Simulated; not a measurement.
# Cu4EuSb2, a composed functional: a self-consistent calculation at fixed positions

Program: an electronic-structure code (development build), plane waves with its own PAW datasets. The cell is a slab in vacuum. It was generated, and needn't be a real material.

## Input

Lengths are in Å, energies in eV and positions fractional. Keys for the starting density, mixing and convergence are left out.

```yaml
crystal:
  lattice:
    - [8.559183, 0.0, 0.0]
    - [-1.10115, 4.218591, 0.0]
    - [0.0, 0.0, 20.20467999]
  atoms:
    - { symbol: Cu, position: [0.317323, 0.373631, 0.44689942] }
    - { symbol: Cu, position: [0.692554, 0.512364, 0.42069461] }
    - { symbol: Cu, position: [0.457652, 0.889777, 0.50088233] }
    - { symbol: Cu, position: [0.63383, 0.487251, 0.55667589] }
    - { symbol: Eu, position: [0.049736, 0.680322, 0.52964671] }
    - { symbol: Sb, position: [0.772528, 0.06845, 0.48328181] }
    - { symbol: Sb, position: [0.319885, 0.326347, 0.57930539] }
kpoints:
  mp_grid: { grid: [2, 4, 1], shift: [0.0, 0.5, 0.0] }
magnetization:
  spin_polarized: false
scf:
  occupations: { method: cold, width: 0.0477 }
  lower_state_search: "off"
hamiltonian:
  pseudopotentials: { kind: paw }
  xc:
    exchange: { pbe: { weight: 1.0, kappa: 0.781, mu: 0.1682 } }
    correlation: lyp
efield:
  axis: 3
  dipole_correction: true
basis:
  ecutwfc: 420
```

## Result

- Free energy: -47973.1648 eV per cell, -6853.3093 eV per atom (its zero depends on the PAW datasets)
- Energy extrapolated to zero smearing: -47973.1678 eV per cell
- Valence electrons: 123
- k-points at the start of the run: 4
- Spin: not polarised

Electrons near each atom are the smooth valence density's integral over a sphere (radii in Å: Cu 1.40, Eu 1.40, Sb 1.40). The spheres may overlap, only waves up to 11 Å⁻¹ are summed, and the values aren't ionic charges.

| Atom | Electrons |
|---|---|
| Cu 1 | 18.19 |
| Cu 2 | 18.23 |
| Cu 3 | 18.30 |
| Cu 4 | 18.24 |
| Eu 5 | 14.68 |
| Sb 6 | 13.20 |
| Sb 7 | 13.10 |

Long-wave Fourier components of the smooth valence density, as its integral over the cell times exp(-iG·r), in electrons:

| h k l | d, Å | Re | Im |
|---|---|---|---|
| 0 0 1 | 20.205 | -115 | 0.09 |
| 0 0 2 | 10.102 | 93.4 | -0.05 |
| 1 0 0 | 8.282 | -33.1 | 5.65 |
| 1 0 1 | 7.663 | 36.8 | -4.37 |
| 1 0 -1 | 7.663 | 24.3 | -5.96 |
| 0 0 3 | 6.735 | -63.7 | 0.01 |
| 1 0 2 | 6.405 | -33.3 | 2.07 |
| 1 0 -2 | 6.405 | -14.0 | 5.44 |
| 1 0 3 | 5.225 | 23.1 | 1.05 |
| 1 0 -3 | 5.225 | 5.39 | -4.30 |
| 0 0 4 | 5.051 | 32.7 | -0.30 |
| 1 0 4 | 4.312 | -8.57 | -4.41 |
| 1 0 -4 | 4.312 | -0.62 | 2.87 |
| 0 1 0 | 4.219 | -31.6 | -4.89 |

This state isn't known to be the ground state.
